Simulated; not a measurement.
# Nb2Ni6, r2SCAN: a self-consistent calculation at fixed positions

Program: an electronic-structure code (development build), plane waves with its own PAW datasets. The cell is a known structure type with other elements put in, at an estimated volume. It was generated, and needn't be a real material.

## Input

Lengths are in Å, energies in eV and positions fractional. Keys for the starting density, mixing and convergence are left out.

```yaml
crystal:
  lattice:
    - [5.07469, 0.0, 0.0]
    - [0.0, 4.218958, 0.0]
    - [0.0, 0.0, 4.497568]
  atoms:
    - { symbol: Nb, position: [0.0, 0.0, 0.667] }
    - { symbol: Nb, position: [0.5, 0.5, 0.333] }
    - { symbol: Ni, position: [0.25, 0.0, 0.167] }
    - { symbol: Ni, position: [0.75, 0.0, 0.167] }
    - { symbol: Ni, position: [0.75, 0.5, 0.833] }
    - { symbol: Ni, position: [0.25, 0.5, 0.833] }
    - { symbol: Ni, position: [0.0, 0.5, 0.333] }
    - { symbol: Ni, position: [0.5, 0.0, 0.667] }
kpoints:
  mp_grid: { grid: [4, 4, 4], shift: [0.0, 0.5, 0.0] }
magnetization:
  spin_polarized: false
scf:
  occupations: { method: fermi_dirac }
  lower_state_search: "off"
hamiltonian:
  pseudopotentials: { kind: paw }
  xc: r2scan
basis:
  ecutwfc: 500
```

## Result

- Free energy: -44201.2236 eV per cell, -5525.1529 eV per atom (its zero depends on the PAW datasets)
- Energy extrapolated to zero smearing: -44201.1331 eV per cell
- Valence electrons: 134
- k-points at the start of the run: 18
- Spin: not polarised

Electrons near each atom are the smooth valence density's integral over a sphere (radii in Å: Nb 1.40, Ni 1.38). The spheres may overlap, only waves up to 11 Å⁻¹ are summed, and the values aren't ionic charges.

| Atom | Electrons |
|---|---|
| Nb 1 | 11.64 |
| Nb 2 | 11.64 |
| Ni 3 | 18.08 |
| Ni 4 | 18.08 |
| Ni 5 | 18.08 |
| Ni 6 | 18.08 |
| Ni 7 | 18.09 |
| Ni 8 | 18.09 |

Long-wave Fourier components of the smooth valence density, as its integral over the cell times exp(-iG·r), in electrons:

| h k l | d, Å | Re | Im |
|---|---|---|---|
| 0 0 1 | 4.498 | 6.23 | 0.00 |
| 1 0 1 | 3.366 | 0.00 | -11.7 |
| 1 0 -1 | 3.366 | 0.00 | 11.7 |
| 1 1 0 | 3.244 | -13.6 | 0.00 |
| 1 -1 0 | 3.244 | -13.6 | 0.00 |
| 0 1 1 | 3.077 | 0.00 | -12.0 |
| 0 1 -1 | 3.077 | 0.00 | 12.0 |
| 1 1 1 | 2.631 | 6.98 | 0.00 |
| 1 1 -1 | 2.631 | 6.98 | 0.00 |
| 1 -1 1 | 2.631 | 6.98 | 0.00 |
| 1 -1 -1 | 2.631 | 6.98 | 0.00 |
| 2 0 0 | 2.537 | -13.9 | 0.00 |
| 0 0 2 | 2.249 | -39.1 | 0.00 |
| 2 0 1 | 2.210 | -38.2 | 0.00 |

This state isn't known to be the ground state.
